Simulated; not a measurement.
# Cr4Si2O8, PBE +U: a self-consistent calculation at fixed positions

Program: an electronic-structure code (development build), plane waves with its own PAW datasets. The cell is a known structure type with other elements put in, at an estimated volume. It was generated, and needn't be a real material.

## Input

Lengths are in Å, energies in eV and positions fractional. Keys for the starting density, mixing and convergence are left out.

```yaml
crystal:
  lattice:
    - [0.0, 4.11280565, 4.11280565]
    - [4.11280565, 0.0, 4.11280565]
    - [4.11280565, 4.11280565, 0.0]
  atoms:
    - { symbol: Cr, position: [0.625, 0.625, 0.625], spin: 3.0 }
    - { symbol: Cr, position: [0.125, 0.625, 0.625], spin: -3.0 }
    - { symbol: Cr, position: [0.625, 0.625, 0.125], spin: 3.0 }
    - { symbol: Cr, position: [0.625, 0.125, 0.625], spin: -3.0 }
    - { symbol: Si, position: [0.0, 0.0, 0.0] }
    - { symbol: Si, position: [0.25, 0.25, 0.25] }
    - { symbol: O, position: [0.3675, 0.3675, 0.3675] }
    - { symbol: O, position: [0.3525, 0.8825, 0.8825] }
    - { symbol: O, position: [0.3675, 0.3675, 0.8975] }
    - { symbol: O, position: [0.8825, 0.3525, 0.8825] }
    - { symbol: O, position: [0.8975, 0.3675, 0.3675] }
    - { symbol: O, position: [0.8825, 0.8825, 0.8825] }
    - { symbol: O, position: [0.3675, 0.8975, 0.3675] }
    - { symbol: O, position: [0.8825, 0.8825, 0.3525] }
kpoints:
  mp_grid: { grid: [4, 4, 4], shift: [0.0, 0.0, 0.0] }
magnetization:
  spin_polarized: true
scf:
  occupations: { method: cold, width: 0.0426 }
hamiltonian:
  pseudopotentials: { kind: paw }
  xc: pbe
  hubbard:
    projectors: all-electron-ortho-atomic
    sites: [{ species: Cr, l: d, u: 3.05, j: 0.51 }]
total_charge: -2
basis:
  ecutwfc: 420
```

## Result

- Free energy: -19295.3418 eV per cell, -1378.2387 eV per atom (its zero depends on the PAW datasets)
- Energy extrapolated to zero smearing: -19295.3416 eV per cell
- Valence electrons: 114
- k-points at the start of the run: 36 (the crystal's symmetry wasn't imposed)
- Spin: collinear
- Total spin moment of the cell: about -0.1 μB

Electrons near each atom are the smooth valence density's integral over a sphere (radii in Å: Cr 1.40, Si 1.40, O 0.95). The spheres may overlap, only waves up to 11 Å⁻¹ are summed, and the values aren't ionic charges. The spin moments are the program's own, from other spheres that don't overlap.

| Atom | Electrons | Spin moment, μB |
|---|---|---|
| Cr 1 | 13.76 | 3.38 |
| Cr 2 | 13.77 | -3.40 |
| Cr 3 | 13.76 | 3.40 |
| Cr 4 | 13.77 | -3.41 |
| Si 5 | 6.66 | 0.00 |
| Si 6 | 6.66 | 0.00 |
| O 7 | 5.90 | 0.01 |
| O 8 | 5.90 | 0.00 |
| O 9 | 5.90 | -0.03 |
| O 10 | 5.90 | 0.01 |
| O 11 | 5.90 | 0.00 |
| O 12 | 5.90 | 0.01 |
| O 13 | 5.90 | 0.01 |
| O 14 | 5.90 | -0.03 |

Long-wave Fourier components of the smooth valence density, as its integral over the cell times exp(-iG·r), in electrons:

| h k l | d, Å | Re | Im |
|---|---|---|---|
| 0 0 1 | 4.749 | -12.1 | 12.1 |
| 0 1 0 | 4.749 | -12.1 | 12.1 |
| 1 0 0 | 4.749 | -12.1 | 12.1 |
| 1 1 1 | 4.749 | -12.2 | -12.2 |
| 0 1 1 | 4.113 | 0.00 | -0.03 |
| 0 1 -1 | 2.908 | 1.95 | 0.00 |
| 1 0 -1 | 2.908 | 1.99 | 0.00 |
| 1 1 2 | 2.908 | 2.01 | 0.00 |
| 1 2 1 | 2.908 | 2.00 | 0.00 |
| 1 -1 0 | 2.908 | 1.93 | 0.00 |
| 2 1 1 | 2.908 | 2.03 | 0.00 |
| 1 1 -1 | 2.480 | 12.8 | -12.8 |
| 1 2 0 | 2.480 | 12.8 | 12.8 |
| 2 1 0 | 2.480 | 12.8 | 12.8 |

This state isn't known to be the ground state.
